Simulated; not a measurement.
# ZnAg3F3Si2Sr, PBEsol: a self-consistent calculation at fixed positions

Program: an electronic-structure code (development build), plane waves with its own PAW datasets. The cell is a stack of two films. It was generated, and needn't be a real material.

## Input

Lengths are in Å, energies in eV and positions fractional. Keys for the starting density, mixing and convergence are left out.

```yaml
crystal:
  lattice:
    - [4.104665, 0.002537, -0.012314]
    - [-0.002537, -4.099556, 0.014936]
    - [-0.029799, -0.036145, 9.93661]
  atoms:
    - { symbol: Zn, position: [0.925452, 0.994073, 0.092729] }
    - { symbol: Ag, position: [0.428256, 0.481195, 0.268179] }
    - { symbol: F, position: [0.431427, 0.002018, 0.090663] }
    - { symbol: F, position: [0.928574, 0.03356, 0.256191] }
    - { symbol: F, position: [0.926783, 0.514565, 0.083034] }
    - { symbol: Si, position: [0.645543, 0.33185, 0.745512] }
    - { symbol: Si, position: [0.66578, 0.362943, 0.478904] }
    - { symbol: Ag, position: [0.666581, 0.829822, 0.905577] }
    - { symbol: Ag, position: [0.176362, 0.339643, 0.908354] }
    - { symbol: Sr, position: [0.1684, 0.850087, 0.611216] }
kpoints:
  mp_grid: { grid: [5, 5, 2], shift: [0.0, 0.5, 0.5] }
magnetization:
  spin_polarized: false
scf:
  occupations: { method: fermi_dirac, width: 0.028 }
  lower_state_search: "off"
hamiltonian:
  pseudopotentials: { kind: paw }
  xc: pbesol
basis:
  ecutwfc: 420
```

## Result

- Free energy: -32981.0393 eV per cell, -3298.1039 eV per atom (its zero depends on the PAW datasets)
- Energy extrapolated to zero smearing: -32981.0342 eV per cell
- Valence electrons: 108
- k-points at the start of the run: 25
- Spin: not polarised

Electrons near each atom are the smooth valence density's integral over a sphere (radii in Å: Zn 1.40, Ag 1.40, F 0.96, Si 1.40, Sr 1.40). The spheres may overlap, only waves up to 11 Å⁻¹ are summed, and the values aren't ionic charges.

| Atom | Electrons |
|---|---|
| Zn 1 | 12.95 |
| Ag 2 | 17.88 |
| F 3 | 6.71 |
| F 4 | 6.80 |
| F 5 | 6.72 |
| Si 6 | 3.30 |
| Si 7 | 3.09 |
| Ag 8 | 18.33 |
| Ag 9 | 18.23 |
| Sr 10 | 8.10 |

Long-wave Fourier components of the smooth valence density, as its integral over the cell times exp(-iG·r), in electrons:

| h k l | d, Å | Re | Im |
|---|---|---|---|
| 0 0 1 | 9.936 | 38.6 | -9.29 |
| 0 0 2 | 4.968 | 1.48 | 6.69 |
| 1 0 0 | 4.105 | 0.55 | -1.84 |
| 0 1 0 | 4.099 | 1.43 | 0.04 |
| 1 0 -1 | 3.802 | 5.75 | 2.68 |
| 0 1 1 | 3.799 | 2.33 | 3.10 |
| 1 0 1 | 3.786 | 7.27 | 9.78 |
| 0 1 -1 | 3.780 | 11.6 | -5.24 |
| 0 0 3 | 3.312 | -0.47 | 27.5 |
| 1 0 -2 | 3.174 | 9.87 | 16.1 |
| 0 1 2 | 3.173 | 14.7 | -10.6 |
| 1 0 2 | 3.155 | 10.9 | -8.53 |
| 0 1 -2 | 3.151 | 5.34 | 17.9 |
| 1 -1 0 | 2.902 | 24.4 | 21.0 |

This state isn't known to be the ground state.
